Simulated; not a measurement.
# Cd6Lu2, a composed functional: a self-consistent calculation at fixed positions

Program: an electronic-structure code (development build), plane waves with its own PAW datasets. The cell is strained, with displaced atoms. It was generated, and needn't be a real material.

## Input

Lengths are in Å, energies in eV and positions fractional. Keys for the starting density, mixing and convergence are left out.

```yaml
crystal:
  lattice:
    - [3.58827, 5.335602, 0.024232]
    - [3.618105, -5.355857, 0.002913]
    - [-0.018139, -0.009671, -4.857381]
  atoms:
    - { symbol: Cd, position: [0.331873, 0.217266, 0.690519] }
    - { symbol: Cd, position: [0.734863, 0.927805, 0.245627] }
    - { symbol: Cd, position: [0.068058, 0.287203, 0.212044] }
    - { symbol: Cd, position: [0.887525, 0.716778, 0.720549] }
    - { symbol: Lu, position: [0.285715, 0.618733, 0.743984] }
    - { symbol: Lu, position: [0.63018, 0.321901, 0.232992] }
    - { symbol: Cd, position: [0.861452, 0.150889, 0.779349] }
    - { symbol: Cd, position: [0.162943, 0.798947, 0.336868] }
kpoints:
  mp_grid: { grid: [3, 3, 4], shift: [0.0, 0.0, 0.5] }
magnetization:
  spin_polarized: false
scf:
  occupations: { method: fermi_dirac }
  lower_state_search: "off"
hamiltonian:
  pseudopotentials: { kind: paw }
  xc:
    exchange: { pbe: { weight: 1.0, kappa: 0.817, mu: 0.2498 } }
    correlation: pbe
basis:
  ecutwfc: 420
```

## Result

- Free energy: -79217.1210 eV per cell, -9902.1401 eV per atom (its zero depends on the PAW datasets)
- Energy extrapolated to zero smearing: -79217.0589 eV per cell
- Valence electrons: 170
- k-points at the start of the run: 18
- Spin: not polarised

Electrons near each atom are the smooth valence density's integral over a sphere (radii in Å: Cd 1.40, Lu 1.40). The spheres may overlap, only waves up to 11 Å⁻¹ are summed, and the values aren't ionic charges.

| Atom | Electrons |
|---|---|
| Cd 1 | 18.91 |
| Cd 2 | 18.94 |
| Cd 3 | 19.06 |
| Cd 4 | 18.90 |
| Lu 5 | 22.93 |
| Lu 6 | 22.80 |
| Cd 7 | 18.99 |
| Cd 8 | 18.96 |

Long-wave Fourier components of the smooth valence density, as its integral over the cell times exp(-iG·r), in electrons:

| h k l | d, Å | Re | Im |
|---|---|---|---|
| 0 1 0 | 5.991 | 1.59 | -12.0 |
| 1 0 0 | 5.960 | 20.0 | -0.67 |
| 1 -1 0 | 5.346 | -3.46 | 8.90 |
| 0 0 1 | 4.857 | -9.09 | 1.34 |
| 1 0 -1 | 3.781 | -21.3 | 9.12 |
| 0 1 -1 | 3.780 | 11.9 | -1.35 |
| 0 1 1 | 3.766 | -16.1 | -24.4 |
| 1 0 1 | 3.750 | 21.9 | 17.2 |
| 1 1 0 | 3.603 | 19.7 | 33.4 |
| 1 -1 -1 | 3.602 | 6.62 | 4.35 |
| 1 -1 1 | 3.588 | -7.64 | 27.5 |
| 1 -2 0 | 3.202 | 2.47 | 20.5 |
| 2 -1 0 | 3.187 | 1.30 | 25.7 |
| 0 2 0 | 2.996 | -52.8 | -2.77 |

This state isn't known to be the ground state.
